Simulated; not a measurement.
# Rh3Ga2Nd, PBE: a self-consistent calculation at fixed positions

Program: an electronic-structure code (development build), plane waves with its own PAW datasets. The cell is a known structure type with other elements put in, then strained and with its atoms displaced. It was generated, and needn't be a real material.

## Input

Lengths are in Å, energies in eV and positions fractional. Keys for the starting density, mixing and convergence are left out.

```yaml
crystal:
  lattice:
    - [5.9479, 0.020371, -0.008512]
    - [2.956299, -4.954055, -0.028432]
    - [0.058898, -0.015969, -3.339807]
  atoms:
    - { symbol: Rh, position: [0.492158, 0.505103, 0.478335] }
    - { symbol: Rh, position: [0.959956, 0.533374, 0.464826] }
    - { symbol: Ga, position: [0.352384, 0.314046, 0.982667] }
    - { symbol: Ga, position: [0.675844, 0.653832, 0.992783] }
    - { symbol: Nd, position: [0.03533, 0.990422, 0.982301] }
    - { symbol: Rh, position: [0.51357, 0.982759, 0.482406] }
kpoints:
  mp_grid: { grid: [4, 4, 5], shift: [0.0, 0.0, 0.0] }
magnetization:
  spin_polarized: false
scf:
  occupations: { method: fermi_dirac }
  lower_state_search: "off"
hamiltonian:
  pseudopotentials: { kind: paw }
  xc: pbe
basis:
  ecutwfc: 420
```

## Result

- Free energy: -34106.4870 eV per cell, -5684.4145 eV per atom (its zero depends on the PAW datasets)
- Energy extrapolated to zero smearing: -34106.1499 eV per cell
- Valence electrons: 91
- k-points at the start of the run: 42
- Spin: not polarised

Electrons near each atom are the smooth valence density's integral over a sphere (radii in Å: Rh 1.40, Ga 1.40, Nd 1.40). The spheres may overlap, only waves up to 11 Å⁻¹ are summed, and the values aren't ionic charges.

| Atom | Electrons |
|---|---|
| Rh 1 | 16.53 |
| Rh 2 | 16.63 |
| Ga 3 | 12.77 |
| Ga 4 | 13.36 |
| Nd 5 | 11.50 |
| Rh 6 | 16.62 |

Long-wave Fourier components of the smooth valence density, as its integral over the cell times exp(-iG·r), in electrons:

| h k l | d, Å | Re | Im |
|---|---|---|---|
| 1 0 0 | 5.118 | -16.5 | 2.86 |
| 1 1 0 | 5.085 | -15.2 | -2.50 |
| 0 1 0 | 4.964 | -14.5 | 4.51 |
| 0 0 1 | 3.340 | -8.03 | -3.15 |
| 2 1 0 | 2.973 | 13.7 | -8.30 |
| 1 -1 0 | 2.901 | 14.2 | -6.94 |
| 1 2 0 | 2.883 | 13.3 | -1.54 |
| 1 1 1 | 2.819 | 6.77 | 1.34 |
| 1 0 1 | 2.812 | 8.28 | -3.06 |
| 0 1 1 | 2.784 | 8.24 | -1.40 |
| 1 0 -1 | 2.782 | 5.87 | -3.47 |
| 1 1 -1 | 2.765 | 7.46 | -2.52 |
| 0 1 -1 | 2.759 | 5.87 | -6.32 |
| 2 0 0 | 2.559 | 23.7 | 2.93 |

This state isn't known to be the ground state.
